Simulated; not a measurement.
# Na2O4Rh2, a composed functional: a self-consistent calculation at fixed positions

Program: an electronic-structure code (development build), plane waves with its own PAW datasets. The cell is strained, with displaced atoms. It was generated, and needn't be a real material.

## Input

Lengths are in Å, energies in eV and positions fractional. Keys for the starting density, mixing and convergence are left out.

```yaml
crystal:
  lattice:
    - [5.008689, 2.895897, 0.018134]
    - [-1.587549, 2.753845, 0.036813]
    - [-0.056615, -1.797541, 4.977033]
  atoms:
    - { symbol: Na, position: [0.006166, 0.02597, 0.013378] }
    - { symbol: Na, position: [0.498408, 0.54562, 0.992276] }
    - { symbol: O, position: [0.142577, 0.336577, 0.6962] }
    - { symbol: O, position: [0.614521, 0.814539, 0.633972] }
    - { symbol: O, position: [0.383179, 0.147697, 0.318801] }
    - { symbol: O, position: [0.88247, 0.683293, 0.323526] }
    - { symbol: Rh, position: [0.261804, 0.711568, 0.467306] }
    - { symbol: Rh, position: [0.735786, 0.192641, 0.448756] }
kpoints:
  mp_grid: { grid: [3, 6, 4], shift: [0.5, 0.5, 0.5] }
magnetization:
  spin_polarized: false
scf:
  occupations: { method: methfessel_paxton, width: 0.1745 }
  lower_state_search: "off"
hamiltonian:
  pseudopotentials: { kind: paw }
  xc:
    exchange: { pbe: { weight: 1.0, kappa: 1.183, mu: 0.1222 } }
    correlation: lda
basis:
  ecutwfc: 420
```

## Result

- Free energy: -18002.6093 eV per cell, -2250.3262 eV per atom (its zero depends on the PAW datasets)
- Energy extrapolated to zero smearing: -18002.6100 eV per cell
- Valence electrons: 76
- k-points at the start of the run: 36
- Spin: not polarised

Electrons near each atom are the smooth valence density's integral over a sphere (radii in Å: Na 1.40, O 0.95, Rh 1.40). The spheres may overlap, only waves up to 11 Å⁻¹ are summed, and the values aren't ionic charges.

| Atom | Electrons |
|---|---|
| Na 1 | 8.38 |
| Na 2 | 8.41 |
| O 3 | 5.58 |
| O 4 | 5.70 |
| O 5 | 5.78 |
| O 6 | 5.77 |
| Rh 7 | 16.68 |
| Rh 8 | 16.88 |

Long-wave Fourier components of the smooth valence density, as the integral over the cell of the density times exp(-iG·r), in electrons:

| h k l | d, Å | Re | Im |
|---|---|---|---|
| 1 0 0 | 5.688 | -3.07 | -1.11 |
| 0 0 1 | 4.997 | -21.6 | -8.17 |
| 1 0 -1 | 4.150 | 0.71 | -0.81 |
| 1 0 1 | 3.454 | 5.64 | -1.18 |
| 0 1 0 | 3.050 | 1.69 | 2.00 |
| 0 1 -1 | 3.008 | -1.36 | 1.56 |
| 2 0 0 | 2.844 | -6.71 | -0.59 |
| 1 -1 0 | 2.746 | -2.04 | 8.16 |
| 1 1 -1 | 2.728 | -4.01 | -3.78 |
| 2 0 -1 | 2.693 | 16.6 | -3.21 |
| 1 1 0 | 2.633 | 14.6 | 2.88 |
| 1 -1 1 | 2.595 | 15.3 | 2.21 |
| 0 0 2 | 2.499 | 18.7 | 8.09 |
| 1 0 -2 | 2.460 | -1.46 | 1.65 |

This state isn't known to be the ground state.
